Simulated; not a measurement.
# Hf2Sn4, a composed functional: a self-consistent calculation at fixed positions

Program: an electronic-structure code (development build), plane waves with its own PAW datasets. The cell is a known structure type with other elements put in, at an estimated volume. It was generated, and needn't be a real material.

## Input

Lengths are in Å, energies in eV and positions fractional. Keys for the starting density, mixing and convergence are left out.

```yaml
crystal:
  lattice:
    - [4.153623, 0.0, 0.0]
    - [2.076811, -8.167028, 0.0]
    - [0.0, 0.0, -4.114867]
  atoms:
    - { symbol: Hf, position: [0.106, 0.788, 0.75] }
    - { symbol: Hf, position: [0.894, 0.212, 0.25] }
    - { symbol: Sn, position: [0.75, 0.5, 0.75] }
    - { symbol: Sn, position: [0.25, 0.5, 0.25] }
    - { symbol: Sn, position: [0.441, 0.118, 0.75] }
    - { symbol: Sn, position: [0.559, 0.882, 0.25] }
kpoints:
  mp_grid: { grid: [3, 1, 3], shift: [0, 0, 0] }
magnetization:
  spin_polarized: false
scf:
  occupations: { method: fermi_dirac }
hamiltonian:
  pseudopotentials: { kind: paw }
  xc:
    exchange: hjs_pbesol
    correlation: pbesol
    exx: { coeff: 0.159, omega: 0.274 }
basis:
  ecutwfc: 420
```

## Result

The hybrid ran on the mesh above. Its free energy and density were then corrected to a 5×3×5 mesh, by adding the change that a PBEsol run showed between the two meshes.

- Free energy: -55099.2282 eV per cell, -9183.2047 eV per atom (its zero depends on the PAW datasets)
- Valence electrons: 108
- k-points at the start of the run: 4
- Spin: not polarised

Electrons near each atom are the smooth valence density's integral over a sphere (radii in Å: Hf 1.40, Sn 1.40). The spheres may overlap, only waves up to 11 Å⁻¹ are summed, and the values aren't ionic charges.

| Atom | Electrons |
|---|---|
| Hf 1 | 23.83 |
| Hf 2 | 23.83 |
| Sn 3 | 12.38 |
| Sn 4 | 12.38 |
| Sn 5 | 12.43 |
| Sn 6 | 12.43 |

Long-wave Fourier components of the smooth valence density, as the integral over the cell of the density times exp(-iG·r), in electrons:

| h k l | d, Å | Re | Im |
|---|---|---|---|
| 0 1 0 | 8.167 | 4.75 | 0.00 |
| 0 2 0 | 4.083 | -14.3 | 0.00 |
| 1 0 0 | 4.026 | 13.2 | 0.00 |
| 1 1 0 | 4.026 | 13.2 | 0.00 |
| 0 1 1 | 3.675 | -24.9 | 0.00 |
| 0 1 -1 | 3.675 | 24.9 | 0.00 |
| 1 -1 0 | 3.302 | -23.1 | 0.00 |
| 1 2 0 | 3.302 | -23.1 | 0.00 |
| 0 2 1 | 2.898 | 0.36 | 0.00 |
| 0 2 -1 | 2.898 | -0.36 | 0.00 |
| 1 0 1 | 2.877 | 10.7 | 0.00 |
| 1 0 -1 | 2.877 | -10.7 | 0.00 |
| 1 1 1 | 2.877 | -10.7 | 0.00 |
| 1 1 -1 | 2.877 | 10.7 | 0.00 |

This state isn't known to be the ground state.
